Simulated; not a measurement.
# F6KRb2Bi, PBE: a self-consistent calculation at fixed positions

Program: an electronic-structure code (development build), plane waves with its own PAW datasets. The cell is strained, with displaced atoms. It was generated, and needn't be a real material.

## Input

Lengths are in Å, energies in eV and positions fractional. Keys for the starting density, mixing and convergence are left out.

```yaml
crystal:
  lattice:
    - [0.008228, 4.621992, 4.525418]
    - [4.705372, -0.123816, 4.657461]
    - [4.633546, 4.68221, -0.05199]
  atoms:
    - { symbol: F, position: [0.761607, 0.256048, 0.200786] }
    - { symbol: F, position: [0.248842, 0.738717, 0.285227] }
    - { symbol: F, position: [0.200279, 0.80532, 0.764513] }
    - { symbol: F, position: [0.766346, 0.219649, 0.761597] }
    - { symbol: F, position: [0.259351, 0.28232, 0.741169] }
    - { symbol: F, position: [0.780298, 0.733977, 0.277617] }
    - { symbol: K, position: [0.501248, 0.498859, 0.497343] }
    - { symbol: Rb, position: [0.29202, 0.20807, 0.253666] }
    - { symbol: Rb, position: [0.750253, 0.718704, 0.765435] }
    - { symbol: Bi, position: [0.994118, 0.969262, 0.025053] }
kpoints:
  mp_grid: { grid: [4, 3, 4], shift: [0.5, 0.5, 0.5] }
magnetization:
  spin_polarized: false
scf:
  occupations: { method: fermi_dirac, width: 0.0909 }
  lower_state_search: "off"
hamiltonian:
  pseudopotentials: { kind: paw }
  xc: pbe
basis:
  ecutwfc: 420
```

## Result

- Free energy: -25327.1453 eV per cell, -2532.7145 eV per atom (its zero depends on the PAW datasets)
- Energy extrapolated to zero smearing: -25327.1453 eV per cell
- Valence electrons: 84
- k-points at the start of the run: 24
- Spin: not polarised

Electrons near each atom are the smooth valence density's integral over a sphere (radii in Å: F 0.96, K 1.40, Rb 1.40, Bi 1.40). The spheres may overlap, only waves up to 11 Å⁻¹ are summed, and the values aren't ionic charges.

| Atom | Electrons |
|---|---|
| F 1 | 6.70 |
| F 2 | 6.69 |
| F 3 | 6.75 |
| F 4 | 6.67 |
| F 5 | 6.68 |
| F 6 | 6.72 |
| K 7 | 8.14 |
| Rb 8 | 7.43 |
| Rb 9 | 7.43 |
| Bi 10 | 12.82 |

Long-wave Fourier components of the smooth valence density, as its integral over the cell times exp(-iG·r), in electrons:

| h k l | d, Å | Re | Im |
|---|---|---|---|
| 0 1 0 | 5.513 | 5.41 | 1.93 |
| 0 0 1 | 5.401 | 4.83 | -1.39 |
| 1 1 1 | 5.322 | 6.54 | 0.60 |
| 1 0 0 | 5.308 | 6.71 | 0.79 |
| 1 0 1 | 4.711 | 18.0 | 4.27 |
| 0 1 1 | 4.665 | 19.2 | -2.23 |
| 1 1 0 | 4.614 | 18.2 | 3.61 |
| 0 1 -1 | 3.363 | 11.5 | -1.15 |
| 1 -1 0 | 3.336 | 12.4 | -6.91 |
| 1 2 1 | 3.308 | 12.4 | 10.6 |
| 1 1 2 | 3.293 | 12.4 | -3.33 |
| 1 0 -1 | 3.253 | 12.1 | 2.60 |
| 2 1 1 | 3.234 | 11.9 | 7.14 |
| 1 -1 1 | 2.879 | -1.17 | -0.63 |

This state isn't known to be the ground state.
